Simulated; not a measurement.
# Sn4Cu2Ni4, LDA: a self-consistent calculation at fixed positions

Program: an electronic-structure code (development build), plane waves with its own PAW datasets. The cell is a known structure type with other elements put in, at an estimated volume. It was generated, and needn't be a real material.

## Input

Lengths are in Å, energies in eV and positions fractional. Keys for the starting density, mixing and convergence are left out.

```yaml
crystal:
  lattice:
    - [5.392127, 0.0, 0.0]
    - [0.0, 4.30027, 0.0]
    - [0.0, 0.0, 7.340788]
  atoms:
    - { symbol: Sn, position: [0.25, 0.5, 0.803] }
    - { symbol: Sn, position: [0.75, 0.5, 0.197] }
    - { symbol: Cu, position: [0.0, 0.0, 0.0] }
    - { symbol: Cu, position: [0.5, 0.0, 0.0] }
    - { symbol: Ni, position: [0.25, 0.5, 0.154] }
    - { symbol: Ni, position: [0.75, 0.5, 0.846] }
    - { symbol: Ni, position: [0.0, 0.5, 0.5] }
    - { symbol: Ni, position: [0.5, 0.5, 0.5] }
    - { symbol: Sn, position: [0.25, 0.0, 0.374] }
    - { symbol: Sn, position: [0.75, 0.0, 0.626] }
kpoints:
  mp_grid: { grid: [4, 4, 3], shift: [0.0, 0.5, 0.0] }
magnetization:
  spin_polarized: false
scf:
  occupations: { method: fermi_dirac }
  lower_state_search: "off"
hamiltonian:
  pseudopotentials: { kind: paw }
  xc: lda
basis:
  ecutwfc: 420
```

## Result

- Free energy: -59724.1311 eV per cell, -5972.4131 eV per atom (its zero depends on the PAW datasets)
- Energy extrapolated to zero smearing: -59724.0451 eV per cell
- Valence electrons: 166
- k-points at the start of the run: 12
- Spin: not polarised

Electrons near each atom are the smooth valence density's integral over a sphere (radii in Å: Sn 1.40, Cu 1.40, Ni 1.38). The spheres may overlap, only waves up to 11 Å⁻¹ are summed, and the values aren't ionic charges.

| Atom | Electrons |
|---|---|
| Sn 1 | 12.34 |
| Sn 2 | 12.34 |
| Cu 3 | 18.39 |
| Cu 4 | 18.39 |
| Ni 5 | 17.57 |
| Ni 6 | 17.57 |
| Ni 7 | 17.68 |
| Ni 8 | 17.68 |
| Sn 9 | 12.31 |
| Sn 10 | 12.31 |

Long-wave Fourier components of the smooth valence density, as its integral over the cell times exp(-iG·r), in electrons:

| h k l | d, Å | Re | Im |
|---|---|---|---|
| 0 0 1 | 7.341 | 11.9 | 0.00 |
| 1 0 1 | 4.346 | -20.8 | 0.00 |
| 1 0 -1 | 4.346 | 20.8 | 0.00 |
| 0 1 0 | 4.300 | -29.3 | 0.00 |
| 0 1 1 | 3.711 | 24.9 | 0.00 |
| 0 1 -1 | 3.711 | 24.9 | 0.00 |
| 0 0 2 | 3.670 | 35.5 | 0.00 |
| 1 1 1 | 3.057 | -4.74 | 0.00 |
| 1 1 -1 | 3.057 | 4.74 | 0.00 |
| 1 -1 1 | 3.057 | -4.74 | 0.00 |
| 1 -1 -1 | 3.057 | 4.74 | 0.00 |
| 1 0 2 | 3.034 | 0.91 | 0.00 |
| 1 0 -2 | 3.034 | -0.91 | 0.00 |
| 0 1 2 | 2.792 | 23.0 | 0.00 |

This state isn't known to be the ground state.
